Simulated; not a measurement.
# Sn4Sb4, PBE: a self-consistent calculation at fixed positions

Program: an electronic-structure code (development build), plane waves with its own PAW datasets. The cell is strained, with displaced atoms. It was generated, and needn't be a real material.

## Input

Lengths are in Å, energies in eV and positions fractional. Keys for the starting density, mixing and convergence are left out.

```yaml
crystal:
  lattice:
    - [-6.358093, -0.02458, 0.053428]
    - [-0.053428, -0.053078, 6.142764]
    - [3.176913, 6.284138, 2.99159]
  atoms:
    - { symbol: Sn, position: [0.962136, 0.954807, 0.933851] }
    - { symbol: Sn, position: [0.522206, 0.409475, 0.037227] }
    - { symbol: Sn, position: [0.793945, 0.773346, 0.492412] }
    - { symbol: Sn, position: [0.21813, 0.251981, 0.474727] }
    - { symbol: Sb, position: [0.791916, 0.231292, 0.478619] }
    - { symbol: Sb, position: [0.250317, 0.707929, 0.484862] }
    - { symbol: Sb, position: [0.949252, 0.567383, 0.922838] }
    - { symbol: Sb, position: [0.459896, 0.972096, 0.992247] }
kpoints:
  mp_grid: { grid: [3, 3, 3], shift: [0.5, 0.0, 0.0] }
magnetization:
  spin_polarized: false
scf:
  occupations: { method: fermi_dirac }
  lower_state_search: "off"
hamiltonian:
  pseudopotentials: { kind: paw }
  xc: pbe
basis:
  ecutwfc: 420
```

## Result

- Free energy: -50032.3376 eV per cell, -6254.0422 eV per atom (its zero depends on the PAW datasets)
- Energy extrapolated to zero smearing: -50032.2639 eV per cell
- Valence electrons: 116
- k-points at the start of the run: 14
- Spin: not polarised

Electrons near each atom are the smooth valence density's integral over a sphere (radii in Å: Sn 1.40, Sb 1.40). The spheres may overlap, only waves up to 11 Å⁻¹ are summed, and the values aren't ionic charges.

| Atom | Electrons |
|---|---|
| Sn 1 | 12.35 |
| Sn 2 | 12.15 |
| Sn 3 | 12.24 |
| Sn 4 | 12.18 |
| Sb 5 | 13.22 |
| Sb 6 | 13.01 |
| Sb 7 | 13.27 |
| Sb 8 | 13.02 |

Long-wave Fourier components of the smooth valence density, as its integral over the cell times exp(-iG·r), in electrons:

| h k l | d, Å | Re | Im |
|---|---|---|---|
| 0 0 1 | 6.298 | -2.49 | 3.33 |
| 1 0 -1 | 5.693 | -7.87 | -6.25 |
| 1 0 0 | 5.658 | 8.31 | 4.50 |
| 0 1 0 | 5.557 | 2.02 | 3.87 |
| 0 1 1 | 5.484 | -3.90 | 5.95 |
| 1 1 0 | 4.455 | -0.67 | 9.76 |
| 1 -1 -1 | 4.380 | -3.90 | -20.9 |
| 1 1 -1 | 3.667 | -3.34 | 5.83 |
| 1 -1 0 | 3.607 | -1.99 | -6.93 |
| 1 1 1 | 3.607 | -5.99 | -2.79 |
| 1 -1 -2 | 3.584 | -3.83 | 0.69 |
| 1 0 -2 | 3.516 | 2.50 | -17.4 |
| 0 1 -1 | 3.494 | 8.06 | 1.55 |
| 1 0 1 | 3.491 | -11.3 | 12.8 |

This state isn't known to be the ground state.
